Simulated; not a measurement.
# BrSbO4Bi2, a composed functional: a self-consistent calculation at fixed positions

Program: an electronic-structure code (development build), plane waves with its own PAW datasets. The cell is a known structure type with other elements put in, then strained and with its atoms displaced. It was generated, and needn't be a real material.

## Input

Lengths are in Å, energies in eV and positions fractional. Keys for the starting density, mixing and convergence are left out.

```yaml
crystal:
  lattice:
    - [3.97173, -0.038023, 0.021661]
    - [-0.038023, 4.035655, -0.023867]
    - [0.050174, -0.055286, 9.199313]
  atoms:
    - { symbol: Br, position: [0.925971, 0.951124, 0.525972] }
    - { symbol: Sb, position: [0.016828, 0.083872, 0.039298] }
    - { symbol: O, position: [0.464003, 0.972775, 0.866908] }
    - { symbol: O, position: [0.987226, 0.533164, 0.847169] }
    - { symbol: O, position: [0.527073, 0.949096, 0.152018] }
    - { symbol: O, position: [0.940863, 0.447068, 0.120628] }
    - { symbol: Bi, position: [0.513558, 0.516552, 0.7073] }
    - { symbol: Bi, position: [0.459763, 0.504803, 0.265003] }
kpoints:
  mp_grid: { grid: [5, 5, 2], shift: [0.0, 0.5, 0.5] }
magnetization:
  spin_polarized: false
scf:
  occupations: { method: fermi_dirac }
  lower_state_search: "off"
hamiltonian:
  pseudopotentials: { kind: paw }
  xc: { exchange: r2scan, correlation: pbesol }
basis:
  ecutwfc: 500
```

## Result

- Free energy: -36432.8920 eV per cell, -4554.1115 eV per atom (its zero depends on the PAW datasets)
- Energy extrapolated to zero smearing: -36432.8642 eV per cell
- Valence electrons: 76
- k-points at the start of the run: 25
- Spin: not polarised

Electrons near each atom are the smooth valence density's integral over a sphere (radii in Å: Br 1.40, Sb 1.40, O 0.95, Bi 1.40). The spheres may overlap, only waves up to 11 Å⁻¹ are summed, and the values aren't ionic charges.

| Atom | Electrons |
|---|---|
| Br 1 | 6.13 |
| Sb 2 | 13.73 |
| O 3 | 5.53 |
| O 4 | 5.57 |
| O 5 | 5.72 |
| O 6 | 5.98 |
| Bi 7 | 12.53 |
| Bi 8 | 12.65 |

Long-wave Fourier components of the smooth valence density, as its integral over the cell times exp(-iG·r), in electrons:

| h k l | d, Å | Re | Im |
|---|---|---|---|
| 0 0 1 | 9.198 | 17.2 | -2.24 |
| 0 0 2 | 4.599 | -9.22 | -10.3 |
| 0 1 0 | 4.035 | -6.46 | -0.71 |
| 1 0 0 | 3.971 | -5.20 | 1.16 |
| 0 1 -1 | 3.711 | 11.5 | -3.14 |
| 0 1 1 | 3.679 | 4.68 | -7.56 |
| 1 0 1 | 3.660 | 8.69 | -1.99 |
| 1 0 -1 | 3.632 | 11.0 | -0.89 |
| 0 0 3 | 3.066 | -3.60 | -3.28 |
| 0 1 -2 | 3.051 | 26.7 | -3.33 |
| 1 0 2 | 3.022 | 28.7 | -0.94 |
| 0 1 2 | 3.016 | 20.0 | -6.13 |
| 1 0 -2 | 2.990 | 21.1 | 4.15 |
| 1 -1 0 | 2.857 | 8.09 | 6.40 |

This state isn't known to be the ground state.
